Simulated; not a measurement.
# F8Ni2, RPBE: a self-consistent calculation at fixed positions

Program: an electronic-structure code (development build), plane waves with its own PAW datasets. The cell is a known structure type with other elements put in, at an estimated volume. It was generated, and needn't be a real material.

## Input

Lengths are in Å, energies in eV and positions fractional. Keys for the starting density, mixing and convergence are left out.

```yaml
crystal:
  lattice:
    - [2.65473201, 0.0, -4.5518692]
    - [0.0, 5.1021404, 0.0]
    - [2.65563908, 0.0, 4.5518692]
  atoms:
    - { symbol: F, position: [0.6614, 0.4142, 0.3519] }
    - { symbol: F, position: [0.8386, 0.9142, 0.6481] }
    - { symbol: F, position: [0.3386, 0.5858, 0.6481] }
    - { symbol: F, position: [0.1614, 0.0858, 0.3519] }
    - { symbol: Ni, position: [0.0, 0.0, 0.0] }
    - { symbol: Ni, position: [0.5, 0.5, 0.0] }
    - { symbol: F, position: [0.1693, 0.2976, 0.9255] }
    - { symbol: F, position: [0.3307, 0.7976, 0.0745] }
    - { symbol: F, position: [0.8307, 0.7024, 0.0745] }
    - { symbol: F, position: [0.6693, 0.2024, 0.9255] }
kpoints:
  mp_grid: { grid: [4, 4, 4], shift: [0.5, 0.0, 0.5] }
magnetization:
  spin_polarized: false
scf:
  occupations: { method: cold, width: 0.0553 }
  lower_state_search: "off"
hamiltonian:
  pseudopotentials: { kind: paw }
  xc: rpbe
basis:
  ecutwfc: 420
```

## Result

- Free energy: -18163.0757 eV per cell, -1816.3076 eV per atom (its zero depends on the PAW datasets)
- Energy extrapolated to zero smearing: -18163.0756 eV per cell
- Valence electrons: 92
- k-points at the start of the run: 24
- Spin: not polarised

Electrons near each atom are the smooth valence density's integral over a sphere (radii in Å: F 0.96, Ni 1.38). The spheres may overlap, only waves up to 11 Å⁻¹ are summed, and the values aren't ionic charges.

| Atom | Electrons |
|---|---|
| F 1 | 6.67 |
| F 2 | 6.67 |
| F 3 | 6.67 |
| F 4 | 6.67 |
| Ni 5 | 19.48 |
| Ni 6 | 19.48 |
| F 7 | 6.66 |
| F 8 | 6.66 |
| F 9 | 6.66 |
| F 10 | 6.66 |

Long-wave Fourier components of the smooth valence density, as its integral over the cell times exp(-iG·r), in electrons:

| h k l | d, Å | Re | Im |
|---|---|---|---|
| 0 0 1 | 4.587 | 37.9 | 0.00 |
| 0 1 1 | 3.411 | 0.40 | 0.00 |
| 0 1 -1 | 3.411 | -0.40 | 0.00 |
| 1 1 0 | 3.411 | 35.0 | 0.00 |
| 1 -1 0 | 3.411 | 35.0 | 0.00 |
| 1 1 -1 | 3.397 | 34.7 | 0.00 |
| 1 -1 -1 | 3.397 | 34.7 | 0.00 |
| 2 0 -1 | 2.635 | 27.3 | 0.00 |
| 0 2 0 | 2.551 | 17.5 | 0.00 |
| 1 1 1 | 2.355 | 3.04 | 0.00 |
| 1 -1 1 | 2.355 | 3.04 | 0.00 |
| 1 1 -2 | 2.341 | 10.2 | 0.00 |
| 1 -1 -2 | 2.341 | 10.2 | 0.00 |
| 2 1 -1 | 2.341 | -7.42 | 0.00 |

This state isn't known to be the ground state.
